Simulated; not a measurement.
# B2Pt6Na2, PBE: a self-consistent calculation at fixed positions

Program: an electronic-structure code (development build), plane waves with its own PAW datasets. The cell is strained, with displaced atoms. It was generated, and needn't be a real material.

## Input

Lengths are in Å, energies in eV and positions fractional. Keys for the starting density, mixing and convergence are left out.

```yaml
crystal:
  lattice:
    - [2.692297, 4.880119, 0.021518]
    - [-3.007871, 5.062316, 0.117981]
    - [-0.095715, 0.079915, 5.625123]
  atoms:
    - { symbol: B, position: [0.345972, 0.315896, 0.502652] }
    - { symbol: B, position: [0.677698, 0.661257, 0.482565] }
    - { symbol: Pt, position: [0.495668, 0.492806, 0.254073] }
    - { symbol: Pt, position: [0.505305, 0.00239, 0.241867] }
    - { symbol: Pt, position: [0.009899, 0.484283, 0.247157] }
    - { symbol: Pt, position: [0.002305, 0.504404, 0.7446] }
    - { symbol: Pt, position: [0.514043, 0.011893, 0.77295] }
    - { symbol: Pt, position: [0.505763, 0.483351, 0.770432] }
    - { symbol: Na, position: [0.998334, 0.007439, 0.007423] }
    - { symbol: Na, position: [0.999965, 0.986625, 0.501834] }
kpoints:
  mp_grid: { grid: [4, 4, 3], shift: [0.5, 0.5, 0.5] }
magnetization:
  spin_polarized: false
scf:
  occupations: { method: fermi_dirac }
  lower_state_search: "off"
hamiltonian:
  pseudopotentials: { kind: paw }
  xc: pbe
basis:
  ecutwfc: 420
```

## Result

- Free energy: -78426.3419 eV per cell, -7842.6342 eV per atom (its zero depends on the PAW datasets)
- Energy extrapolated to zero smearing: -78426.2645 eV per cell
- Valence electrons: 132
- k-points at the start of the run: 24
- Spin: not polarised

Electrons near each atom are the smooth valence density's integral over a sphere (radii in Å: B 1.15, Pt 1.40, Na 1.40). The spheres may overlap, only waves up to 11 Å⁻¹ are summed, and the values aren't ionic charges.

| Atom | Electrons |
|---|---|
| B 1 | 3.27 |
| B 2 | 3.10 |
| Pt 3 | 17.09 |
| Pt 4 | 17.06 |
| Pt 5 | 17.12 |
| Pt 6 | 17.09 |
| Pt 7 | 17.01 |
| Pt 8 | 16.98 |
| Na 9 | 8.37 |
| Na 10 | 8.34 |

Long-wave Fourier components of the smooth valence density, as its integral over the cell times exp(-iG·r), in electrons:

| h k l | d, Å | Re | Im |
|---|---|---|---|
| 0 0 1 | 5.621 | -0.36 | -0.75 |
| 0 1 0 | 5.075 | -16.1 | -4.50 |
| 1 1 0 | 4.962 | -16.2 | 5.68 |
| 1 0 0 | 4.807 | -15.9 | 1.05 |
| 0 1 1 | 3.850 | 3.24 | -1.37 |
| 1 1 1 | 3.770 | -1.66 | -0.48 |
| 0 1 -1 | 3.690 | 2.98 | -0.94 |
| 1 0 -1 | 3.680 | -0.31 | 0.12 |
| 1 1 -1 | 3.672 | 3.54 | -0.51 |
| 1 0 1 | 3.627 | -4.07 | 0.29 |
| 1 2 0 | 2.941 | -5.49 | 1.53 |
| 1 -1 0 | 2.845 | -5.45 | -0.34 |
| 0 0 2 | 2.811 | -44.6 | 3.41 |
| 2 1 0 | 2.785 | -5.51 | -3.62 |

This state isn't known to be the ground state.
